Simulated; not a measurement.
# Nb3Ag3Ge3, PBEsol: a self-consistent calculation at fixed positions

Program: an electronic-structure code (development build), plane waves with its own PAW datasets. The cell is a known structure type with other elements put in, at an estimated volume. It was generated, and needn't be a real material.

## Input

Lengths are in Å, energies in eV and positions fractional. Keys for the starting density, mixing and convergence are left out.

```yaml
crystal:
  lattice:
    - [6.803758, 0.0, 0.0]
    - [-3.401879, 5.892231, 0.0]
    - [0.0, 0.0, 3.777438]
  atoms:
    - { symbol: Nb, position: [0.582, 0.0, 0.5] }
    - { symbol: Nb, position: [0.418, 0.418, 0.5] }
    - { symbol: Nb, position: [0.0, 0.582, 0.5] }
    - { symbol: Ag, position: [0.252, 0.0, 0.0] }
    - { symbol: Ag, position: [0.748, 0.748, 0.0] }
    - { symbol: Ag, position: [0.0, 0.252, 0.0] }
    - { symbol: Ge, position: [0.3333, 0.6667, 0.0] }
    - { symbol: Ge, position: [0.6667, 0.3333, 0.0] }
    - { symbol: Ge, position: [0.0, 0.0, 0.5] }
kpoints:
  mp_grid: { grid: [3, 3, 5], shift: [0.0, 0.0, 0.5] }
magnetization:
  spin_polarized: false
scf:
  occupations: { method: fermi_dirac }
  lower_state_search: "off"
hamiltonian:
  pseudopotentials: { kind: paw }
  xc: pbesol
basis:
  ecutwfc: 420
```

## Result

- Free energy: -48813.9235 eV per cell, -5423.7693 eV per atom (its zero depends on the PAW datasets)
- Energy extrapolated to zero smearing: -48813.7858 eV per cell
- Valence electrons: 138
- k-points at the start of the run: 12
- Spin: not polarised

Electrons near each atom are the smooth valence density's integral over a sphere (radii in Å: Nb 1.40, Ag 1.40, Ge 1.40). The spheres may overlap, only waves up to 11 Å⁻¹ are summed, and the values aren't ionic charges.

| Atom | Electrons |
|---|---|
| Nb 1 | 11.18 |
| Nb 2 | 11.17 |
| Nb 3 | 11.18 |
| Ag 4 | 18.41 |
| Ag 5 | 18.41 |
| Ag 6 | 18.41 |
| Ge 7 | 13.32 |
| Ge 8 | 13.32 |
| Ge 9 | 13.36 |

Long-wave Fourier components of the smooth valence density, as its integral over the cell times exp(-iG·r), in electrons:

| h k l | d, Å | Re | Im |
|---|---|---|---|
| 0 1 0 | 5.892 | 8.49 | 0.00 |
| 1 0 0 | 5.892 | 8.49 | 0.00 |
| 1 -1 0 | 5.892 | 8.48 | 0.00 |
| 0 0 1 | 3.777 | 29.1 | 0.00 |
| 1 1 0 | 3.402 | 7.62 | -13.5 |
| 1 -2 0 | 3.402 | 7.62 | -13.6 |
| 2 -1 0 | 3.402 | 7.62 | 13.6 |
| 0 1 1 | 3.180 | -1.89 | 0.00 |
| 0 1 -1 | 3.180 | -1.89 | 0.00 |
| 1 0 1 | 3.180 | -1.89 | 0.00 |
| 1 0 -1 | 3.180 | -1.89 | 0.00 |
| 1 -1 1 | 3.180 | -1.90 | 0.00 |
| 1 -1 -1 | 3.180 | -1.90 | 0.00 |
| 0 2 0 | 2.946 | 0.93 | 0.00 |

This state isn't known to be the ground state.
